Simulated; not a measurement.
# S2TlCo2, a composed functional: a self-consistent calculation at fixed positions

Program: an electronic-structure code (development build), plane waves with its own PAW datasets. The cell is strained, with displaced atoms. It was generated, and needn't be a real material.

## Input

Lengths are in Å, energies in eV and positions fractional. Keys for the starting density, mixing and convergence are left out.

```yaml
crystal:
  lattice:
    - [-0.076698, 3.744505, 0.066908]
    - [3.870175, -0.076698, 0.018217]
    - [1.865194, 1.718045, -6.266502]
  atoms:
    - { symbol: S, position: [0.355994, 0.318405, 0.29174] }
    - { symbol: S, position: [0.648708, 0.683015, 0.688892] }
    - { symbol: Tl, position: [0.054061, 0.975511, 0.9948] }
    - { symbol: Co, position: [0.735621, 0.238894, 0.485858] }
    - { symbol: Co, position: [0.256229, 0.732413, 0.50825] }
kpoints:
  mp_grid: { grid: [5, 5, 3], shift: [0.5, 0.5, 0.0] }
magnetization:
  spin_polarized: false
scf:
  occupations: { method: fermi_dirac }
  lower_state_search: "off"
hamiltonian:
  pseudopotentials: { kind: paw }
  xc: { exchange: { pbe: 0.55, b88: 0.45 }, correlation: pbe }
basis:
  ecutwfc: 420
```

## Result

- Free energy: -23531.1532 eV per cell, -4706.2306 eV per atom (its zero depends on the PAW datasets)
- Energy extrapolated to zero smearing: -23531.0418 eV per cell
- Valence electrons: 59
- k-points at the start of the run: 38
- Spin: not polarised

Electrons near each atom are the smooth valence density's integral over a sphere (radii in Å: S 1.32, Tl 1.40, Co 1.39). The spheres may overlap, only waves up to 11 Å⁻¹ are summed, and the values aren't ionic charges.

| Atom | Electrons |
|---|---|
| S 1 | 5.50 |
| S 2 | 5.60 |
| Tl 3 | 11.17 |
| Co 4 | 17.03 |
| Co 5 | 17.01 |

Long-wave Fourier components of the smooth valence density, as the integral over the cell of the density times exp(-iG·r), in electrons:

| h k l | d, Å | Re | Im |
|---|---|---|---|
| 0 0 1 | 6.306 | -23.5 | -0.41 |
| 0 1 0 | 3.709 | 4.85 | 1.24 |
| 0 1 1 | 3.687 | 1.73 | 1.10 |
| 1 0 0 | 3.622 | 1.83 | -2.71 |
| 1 0 1 | 3.551 | 7.68 | -2.44 |
| 0 0 2 | 3.153 | 28.3 | 0.86 |
| 0 1 -1 | 2.862 | 13.4 | 0.65 |
| 1 0 -1 | 2.846 | 10.4 | -2.70 |
| 0 1 2 | 2.831 | 13.3 | 2.26 |
| 1 0 2 | 2.745 | 5.21 | -1.54 |
| 1 -1 0 | 2.745 | -14.1 | -1.44 |
| 1 1 1 | 2.636 | -13.2 | -3.86 |
| 1 -1 -1 | 2.535 | 27.4 | -4.71 |
| 1 -1 1 | 2.499 | 25.5 | -3.60 |

This state isn't known to be the ground state. Spin polarisation was switched off, and a magnetic state may lie much lower.
